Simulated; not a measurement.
# Ca4Si6Ag2, r2SCAN: a self-consistent calculation at fixed positions

Program: an electronic-structure code (development build), plane waves with its own PAW datasets. The cell is strained, with displaced atoms. It was generated, and needn't be a real material.

## Input

Lengths are in Å, energies in eV and positions fractional. Keys for the starting density, mixing and convergence are left out.

```yaml
crystal:
  lattice:
    - [-4.234536, 7.011769, -0.305325]
    - [4.314463, -0.137256, 4.476557]
    - [4.180344, 6.980457, -0.099473]
  atoms:
    - { symbol: Ca, position: [0.252664, 0.490492, 0.751381] }
    - { symbol: Ca, position: [0.739337, 0.497471, 0.26082] }
    - { symbol: Ca, position: [0.252053, 0.497016, 0.252032] }
    - { symbol: Ca, position: [0.753361, 0.505984, 0.745072] }
    - { symbol: Si, position: [0.83658, 0.005003, 0.323198] }
    - { symbol: Si, position: [0.164956, 0.014746, 0.673039] }
    - { symbol: Si, position: [0.684615, 0.017422, 0.161582] }
    - { symbol: Si, position: [0.342323, 0.027906, 0.825755] }
    - { symbol: Si, position: [0.177936, 0.023559, 0.146197] }
    - { symbol: Si, position: [0.839087, 0.003416, 0.835324] }
    - { symbol: Ag, position: [0.680822, 0.014097, 0.658396] }
    - { symbol: Ag, position: [0.33008, 0.998231, 0.340796] }
kpoints:
  mp_grid: { grid: [4, 4, 3], shift: [0.0, 0.5, 0.0] }
magnetization:
  spin_polarized: false
scf:
  occupations: { method: fermi_dirac }
  lower_state_search: "off"
hamiltonian:
  pseudopotentials: { kind: paw }
  xc: r2scan
basis:
  ecutwfc: 500
```

## Result

- Free energy: -26334.7308 eV per cell, -2194.5609 eV per atom (its zero depends on the PAW datasets)
- Energy extrapolated to zero smearing: -26334.6963 eV per cell
- Valence electrons: 102
- k-points at the start of the run: 24
- Spin: not polarised

Electrons near each atom are the smooth valence density's integral over a sphere (radii in Å: Ca 1.40, Si 1.40, Ag 1.40). The spheres may overlap, only waves up to 11 Å⁻¹ are summed, and the values aren't ionic charges.

| Atom | Electrons |
|---|---|
| Ca 1 | 8.44 |
| Ca 2 | 8.42 |
| Ca 3 | 8.39 |
| Ca 4 | 8.40 |
| Si 5 | 3.58 |
| Si 6 | 3.55 |
| Si 7 | 3.56 |
| Si 8 | 3.54 |
| Si 9 | 3.53 |
| Si 10 | 3.57 |
| Ag 11 | 18.38 |
| Ag 12 | 18.34 |

Long-wave Fourier components of the smooth valence density, as its integral over the cell times exp(-iG·r), in electrons:

| h k l | d, Å | Re | Im |
|---|---|---|---|
| 1 0 1 | 6.988 | -13.7 | 0.33 |
| 1 -1 0 | 5.769 | -11.6 | 0.03 |
| 0 1 1 | 5.582 | -12.6 | 0.33 |
| 0 0 1 | 5.514 | -15.6 | 0.24 |
| 1 0 0 | 5.380 | -12.7 | 0.55 |
| 0 1 0 | 4.364 | 15.4 | -2.93 |
| 1 -1 -1 | 4.204 | 26.1 | 0.26 |
| 2 -1 1 | 3.808 | 25.9 | -0.75 |
| 1 -1 1 | 3.799 | -11.0 | 0.82 |
| 1 0 2 | 3.722 | 25.6 | -1.15 |
| 1 1 2 | 3.649 | 25.4 | -2.26 |
| 1 1 1 | 3.611 | -13.7 | 0.28 |
| 2 -1 0 | 3.611 | 4.75 | 0.32 |
| 2 0 1 | 3.600 | 24.4 | -1.26 |

This state isn't known to be the ground state.
